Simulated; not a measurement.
# O6Cr2, PBE: a self-consistent calculation at fixed positions

Program: an electronic-structure code (development build), plane waves with its own PAW datasets. The cell matches entry 1535017 of the Crystallography Open Database, at 1.000 times its volume per atom.

## Input

Lengths are in Å, energies in eV and positions fractional. Keys for the starting density, mixing and convergence are left out.

```yaml
crystal:
  lattice:
    - [2.3945, 4.2785, 0.0]
    - [2.3945, -4.2785, 0.0]
    - [0.0, 0.0, -5.743]
  atoms:
    - { symbol: O, position: [0.142, 0.458, 0.75] }
    - { symbol: O, position: [0.458, 0.142, 0.25] }
    - { symbol: Cr, position: [0.9, 0.1, 0.75] }
    - { symbol: Cr, position: [0.1, 0.9, 0.25] }
    - { symbol: O, position: [0.883, 0.883, 0.0] }
    - { symbol: O, position: [0.883, 0.883, 0.5] }
    - { symbol: O, position: [0.658, 0.208, 0.75] }
    - { symbol: O, position: [0.208, 0.658, 0.25] }
kpoints:
  mp_grid: { grid: [4, 4, 3], shift: [0.5, 0.5, 0.5] }
magnetization:
  spin_polarized: false
scf:
  occupations: { method: fermi_dirac, width: 0.1056 }
  lower_state_search: "off"
hamiltonian:
  pseudopotentials: { kind: paw }
  xc: pbe
basis:
  ecutwfc: 420
```

## Result

- Free energy: -10155.3218 eV per cell, -1269.4152 eV per atom (its zero depends on the PAW datasets)
- Energy extrapolated to zero smearing: -10155.3213 eV per cell
- Valence electrons: 64
- k-points at the start of the run: 12
- Spin: not polarised

Electrons near each atom are the smooth valence density's integral over a sphere (radii in Å: O 0.95, Cr 1.40). The spheres may overlap, only waves up to 11 Å⁻¹ are summed, and the values aren't ionic charges.

| Atom | Electrons |
|---|---|
| O 1 | 5.76 |
| O 2 | 5.76 |
| Cr 3 | 17.06 |
| Cr 4 | 17.06 |
| O 5 | 5.73 |
| O 6 | 5.73 |
| O 7 | 5.74 |
| O 8 | 5.74 |

Long-wave Fourier components of the smooth valence density, as its integral over the cell times exp(-iG·r), in electrons:

| h k l | d, Å | Re | Im |
|---|---|---|---|
| 1 -1 0 | 4.279 | 3.15 | 0.00 |
| 0 1 0 | 4.179 | 21.9 | 0.95 |
| 1 0 0 | 4.179 | 21.9 | 0.95 |
| 1 -1 1 | 3.431 | -24.6 | 0.00 |
| 1 -1 -1 | 3.431 | 24.6 | 0.00 |
| 0 1 1 | 3.379 | 17.6 | -3.72 |
| 0 1 -1 | 3.379 | -17.6 | 3.72 |
| 1 0 1 | 3.379 | -17.6 | 3.72 |
| 1 0 -1 | 3.379 | 17.6 | -3.72 |
| 0 0 2 | 2.872 | -26.3 | 0.00 |
| 1 -2 0 | 2.451 | 5.92 | -13.4 |
| 2 -1 0 | 2.451 | 5.92 | 13.4 |
| 1 1 0 | 2.394 | 15.3 | 17.1 |
| 1 -1 2 | 2.384 | 12.7 | 0.00 |

This state isn't known to be the ground state.
